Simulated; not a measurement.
# ScInAg2, r2SCAN: a self-consistent calculation at fixed positions

Program: an electronic-structure code (development build), plane waves with its own PAW datasets. The cell matches entry 1509650 of the Crystallography Open Database, at 1.013 times its volume per atom.

## Input

Lengths are in Å, energies in eV and positions fractional. Keys for the starting density, mixing and convergence are left out.

```yaml
crystal:
  lattice:
    - [0.0, 3.37499, 3.37499]
    - [3.37499, 0.0, 3.37499]
    - [3.37499, 3.37499, 0.0]
  atoms:
    - { symbol: Sc, position: [0.5, 0.5, 0.5] }
    - { symbol: In, position: [0.0, 0.0, 0.0] }
    - { symbol: Ag, position: [0.25, 0.25, 0.25] }
    - { symbol: Ag, position: [0.75, 0.75, 0.75] }
kpoints:
  mp_grid: { grid: [5, 5, 5], shift: [0.0, 0.0, 0.0] }
magnetization:
  spin_polarized: false
scf:
  occupations: { method: fermi_dirac, width: 0.0455 }
  lower_state_search: "off"
hamiltonian:
  pseudopotentials: { kind: paw }
  xc: r2scan
basis:
  ecutwfc: 500
```

## Result

- Free energy: -22961.6611 eV per cell, -5740.4153 eV per atom (its zero depends on the PAW datasets)
- Energy extrapolated to zero smearing: -22961.6528 eV per cell
- Valence electrons: 62
- k-points at the start of the run: 10
- Spin: not polarised

Electrons near each atom are the smooth valence density's integral over a sphere (radii in Å: Sc 1.40, In 1.40, Ag 1.40). The spheres may overlap, only waves up to 11 Å⁻¹ are summed, and the values aren't ionic charges.

| Atom | Electrons |
|---|---|
| Sc 1 | 9.44 |
| In 2 | 11.53 |
| Ag 3 | 18.18 |
| Ag 4 | 18.18 |

Long-wave Fourier components of the smooth valence density, as its integral over the cell times exp(-iG·r), in electrons:

| h k l | d, Å | Re | Im |
|---|---|---|---|
| 0 1 0 | 3.897 | 1.62 | 0.00 |
| 1 0 0 | 3.897 | 1.62 | 0.00 |
| 1 1 1 | 3.897 | 1.62 | 0.00 |
| 0 0 1 | 3.897 | 1.62 | 0.00 |
| 0 1 1 | 3.375 | -12.1 | 0.00 |
| 1 0 1 | 3.375 | -12.1 | 0.00 |
| 1 1 0 | 3.375 | -12.1 | 0.00 |
| 1 2 1 | 2.386 | 31.6 | 0.00 |
| 2 1 1 | 2.386 | 31.6 | 0.00 |
| 0 1 -1 | 2.386 | 31.6 | 0.00 |
| 1 0 -1 | 2.386 | 31.6 | 0.00 |
| 1 1 2 | 2.386 | 31.6 | 0.00 |
| 1 -1 0 | 2.386 | 31.6 | 0.00 |
| 0 1 2 | 2.035 | 0.67 | 0.00 |

This state isn't known to be the ground state.
